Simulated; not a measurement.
# NdRu3, a composed functional: a self-consistent calculation at fixed positions

Program: an electronic-structure code (development build), plane waves with its own PAW datasets. The cell is a known structure type with other elements put in, then strained and with its atoms displaced. It was generated, and needn't be a real material.

## Input

Lengths are in Å, energies in eV and positions fractional. Keys for the starting density, mixing and convergence are left out.

```yaml
crystal:
  lattice:
    - [4.111731, -0.025698, -0.022976]
    - [-0.025698, 4.17446, -0.013363]
    - [-0.022976, -0.013363, 4.230471]
  atoms:
    - { symbol: Nd, position: [0.958581, 0.002748, 0.990976] }
    - { symbol: Ru, position: [0.971154, 0.471698, 0.467908] }
    - { symbol: Ru, position: [0.509221, 0.033992, 0.511372] }
    - { symbol: Ru, position: [0.51796, 0.447422, 0.02268] }
kpoints:
  mp_grid: { grid: [5, 4, 4], shift: [0.0, 0.0, 0.5] }
magnetization:
  spin_polarized: false
scf:
  occupations: { method: fermi_dirac }
  lower_state_search: standard
hamiltonian:
  pseudopotentials: { kind: paw }
  xc: { exchange: r2scan, correlation: pbesol }
basis:
  ecutwfc: 500
```

## Result

- Free energy: -25047.1234 eV per cell, -6261.7809 eV per atom (its zero depends on the PAW datasets)
- Energy extrapolated to zero smearing: -25046.9788 eV per cell
- Valence electrons: 62
- k-points at the start of the run: 40
- Spin: not polarised

Electrons near each atom are the smooth valence density's integral over a sphere (radii in Å: Nd 1.40, Ru 1.40). The spheres may overlap, only waves up to 11 Å⁻¹ are summed, and the values aren't ionic charges.

| Atom | Electrons |
|---|---|
| Nd 1 | 11.86 |
| Ru 2 | 15.08 |
| Ru 3 | 15.11 |
| Ru 4 | 15.16 |

Long-wave Fourier components of the smooth valence density, as its integral over the cell times exp(-iG·r), in electrons:

| h k l | d, Å | Re | Im |
|---|---|---|---|
| 0 0 1 | 4.230 | -2.90 | -2.82 |
| 0 1 0 | 4.174 | -2.48 | -8.91 |
| 1 0 0 | 4.111 | -3.48 | 6.62 |
| 0 1 -1 | 2.981 | -2.02 | -3.77 |
| 1 0 -1 | 2.965 | -3.29 | 1.37 |
| 0 1 1 | 2.962 | -3.29 | 4.70 |
| 1 -1 0 | 2.947 | -4.21 | -3.83 |
| 1 0 1 | 2.932 | -2.56 | -0.39 |
| 1 1 0 | 2.911 | -2.59 | 2.77 |
| 1 -1 -1 | 2.422 | 26.8 | -1.04 |
| 1 -1 1 | 2.414 | 25.7 | -0.52 |
| 1 1 -1 | 2.412 | 26.6 | 3.21 |
| 1 1 1 | 2.384 | 25.2 | 3.37 |
| 0 0 2 | 2.115 | 21.6 | 0.15 |

This state isn't known to be the ground state.
